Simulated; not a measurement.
# Br12Fe7, revPBE: a self-consistent calculation at fixed positions

Program: an electronic-structure code (development build), plane waves with its own PAW datasets. The system is an isolated atom, molecule or cluster in a periodic box.

## Input

Lengths are in Å, energies in eV and positions fractional. Keys for the starting density, mixing and convergence are left out.

```yaml
crystal:
  lattice:
    - [15.947246, 0.0, 0.0]
    - [0.0, 14.351643, 0.0]
    - [0.0, 0.0, 16.060151]
  atoms:
    - { symbol: Br, position: [0.757809832, 0.43942905, 0.486913872] }
    - { symbol: Br, position: [0.649122639, 0.730883349, 0.604339107] }
    - { symbol: Br, position: [0.602880017, 0.580681632, 0.425370141] }
    - { symbol: Fe, position: [0.710372966, 0.574276088, 0.543713176] }
    - { symbol: Br, position: [0.608156992, 0.492154236, 0.616739188] }
    - { symbol: Br, position: [0.56283399, 0.436695441, 0.240487532] }
    - { symbol: Fe, position: [0.666241534, 0.4343321, 0.36204837] }
    - { symbol: Br, position: [0.56629203, 0.342055261, 0.445614728] }
    - { symbol: Br, position: [0.43675273, 0.636491565, 0.561904762] }
    - { symbol: Fe, position: [0.541859973, 0.632100355, 0.687091398] }
    - { symbol: Br, position: [0.437418428, 0.537578283, 0.759512468] }
    - { symbol: Br, position: [0.404226435, 0.497225092, 0.392454006] }
    - { symbol: Fe, position: [0.504837234, 0.487897622, 0.501800166] }
    - { symbol: Br, position: [0.3975618, 0.402687066, 0.584085128] }
    - { symbol: Fe, position: [0.463729944, 0.346760177, 0.329074472] }
    - { symbol: Br, position: [0.353445878, 0.269116651, 0.40997617] }
    - { symbol: Br, position: [0.242190168, 0.548152378, 0.520746373] }
    - { symbol: Fe, position: [0.336005251, 0.547247769, 0.63833359] }
    - { symbol: Fe, position: [0.295524274, 0.398944545, 0.46445733] }
kpoints:
  mp_grid: { grid: [1, 1, 1], shift: [0.0, 0.0, 0.0] }
magnetization:
  spin_polarized: false
scf:
  occupations: { method: fermi_dirac }
  lower_state_search: "off"
hamiltonian:
  pseudopotentials: { kind: paw }
  xc: revpbe
basis:
  ecutwfc: 420
```

## Result

- Free energy: -64832.3909 eV per cell, -3412.2311 eV per atom (its zero depends on the PAW datasets)
- Energy extrapolated to zero smearing: -64831.7632 eV per cell
- Valence electrons: 196
- k-points at the start of the run: 1
- Spin: not polarised

Electrons near each atom are the smooth valence density's integral over a sphere (radii in Å: Br 1.40, Fe 1.40). The spheres may overlap, only waves up to 11 Å⁻¹ are summed, and the values aren't ionic charges.

| Atom | Electrons |
|---|---|
| Br 1 | 6.19 |
| Br 2 | 6.04 |
| Br 3 | 6.13 |
| Fe 4 | 15.53 |
| Br 5 | 6.17 |
| Br 6 | 6.08 |
| Fe 7 | 15.29 |
| Br 8 | 6.13 |
| Br 9 | 6.10 |
| Fe 10 | 15.22 |
| Br 11 | 6.09 |
| Br 12 | 6.14 |
| Fe 13 | 15.74 |
| Br 14 | 6.13 |
| Fe 15 | 15.32 |
| Br 16 | 6.20 |
| Br 17 | 6.13 |
| Fe 18 | 15.44 |
| Fe 19 | 15.51 |

Long-wave Fourier components of the smooth valence density, as its integral over the cell times exp(-iG·r), in electrons:

| h k l | d, Å | Re | Im |
|---|---|---|---|
| 0 0 1 | 16.060 | -139 | 3.46 |
| 1 0 0 | 15.947 | -125 | 1.94 |
| 0 1 0 | 14.352 | -151 | -9.49 |
| 1 0 1 | 11.316 | 87.3 | -2.43 |
| 1 0 -1 | 11.316 | 73.2 | 1.08 |
| 0 1 1 | 10.701 | 61.6 | 3.17 |
| 0 1 -1 | 10.701 | 153 | 13.2 |
| 1 1 0 | 10.668 | 77.6 | 4.11 |
| 1 -1 0 | 10.668 | 110 | -8.70 |
| 1 1 1 | 8.886 | -23.5 | -2.62 |
| 1 1 -1 | 8.886 | -66.5 | -4.85 |
| 1 -1 1 | 8.886 | -123 | 12.2 |
| 1 -1 -1 | 8.886 | -28.3 | 1.69 |
| 0 0 2 | 8.030 | 39.9 | -1.75 |

This state isn't known to be the ground state.
